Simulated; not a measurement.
# PdCl5, r2SCAN: a self-consistent calculation at fixed positions

Program: an electronic-structure code (development build), plane waves with its own PAW datasets. The system is an isolated atom, molecule or cluster in a periodic box.

## Input

Lengths are in Å, energies in eV and positions fractional. Keys for the starting density, mixing and convergence are left out.

```yaml
crystal:
  lattice:
    - [11.614447, 0.0, 0.0]
    - [0.0, 11.362719, 0.0]
    - [0.0, 0.0, 12.279083]
  atoms:
    - { symbol: Pd, position: [0.502598961, 0.537951194, 0.493432012], spin: 1 }
    - { symbol: Cl, position: [0.664745048, 0.657317867, 0.447469186] }
    - { symbol: Cl, position: [0.335254952, 0.643343809, 0.549551578] }
    - { symbol: Cl, position: [0.509710903, 0.342682133, 0.493697622] }
    - { symbol: Cl, position: [0.564452424, 0.545338566, 0.682891567] }
    - { symbol: Cl, position: [0.433881781, 0.553818721, 0.317108433] }
kpoints:
  mp_grid: { grid: [1, 1, 1], shift: [0.0, 0.0, 0.0] }
magnetization:
  spin_polarized: true
scf:
  occupations: { method: fermi_dirac, width: 0.0345 }
hamiltonian:
  pseudopotentials: { kind: paw }
  xc: r2scan
basis:
  ecutwfc: 500
```

## Result

- Free energy: -12403.1600 eV per cell, -2067.1933 eV per atom (its zero depends on the PAW datasets)
- Energy extrapolated to zero smearing: -12403.1397 eV per cell
- Valence electrons: 53
- k-points at the start of the run: 1
- Spin: collinear
- Total spin moment of the cell: about 2.7 μB

Electrons near each atom are the smooth valence density's integral over a sphere (radii in Å: Pd 1.40, Cl 1.28). The spheres may overlap, only waves up to 11 Å⁻¹ are summed, and the values aren't ionic charges. The spin moments are the program's own, from other spheres that don't overlap.

| Atom | Electrons | Spin moment, μB |
|---|---|---|
| Pd 1 | 17.22 | 0.69 |
| Cl 2 | 6.04 | 0.35 |
| Cl 3 | 6.03 | 0.41 |
| Cl 4 | 6.14 | 0.24 |
| Cl 5 | 6.01 | 0.26 |
| Cl 6 | 6.07 | 0.18 |

Long-wave Fourier components of the smooth valence density, as its integral over the cell times exp(-iG·r), in electrons:

| h k l | d, Å | Re | Im |
|---|---|---|---|
| 0 0 1 | 12.279 | -42.3 | -1.10 |
| 1 0 0 | 11.614 | -43.0 | 0.65 |
| 0 1 0 | 11.363 | -40.9 | 13.4 |
| 1 0 1 | 8.438 | 32.9 | 0.36 |
| 1 0 -1 | 8.438 | 35.3 | -1.59 |
| 0 1 1 | 8.340 | 32.3 | -9.40 |
| 0 1 -1 | 8.340 | 31.4 | -10.7 |
| 1 1 0 | 8.122 | 34.6 | -7.56 |
| 1 -1 0 | 8.122 | 34.4 | 7.39 |
| 1 1 1 | 6.774 | -24.9 | 5.70 |
| 1 1 -1 | 6.774 | -28.8 | 4.37 |
| 1 -1 1 | 6.774 | -24.2 | -6.79 |
| 1 -1 -1 | 6.774 | -29.3 | -2.92 |
| 0 0 2 | 6.139 | 23.1 | 1.96 |

This state isn't known to be the ground state.
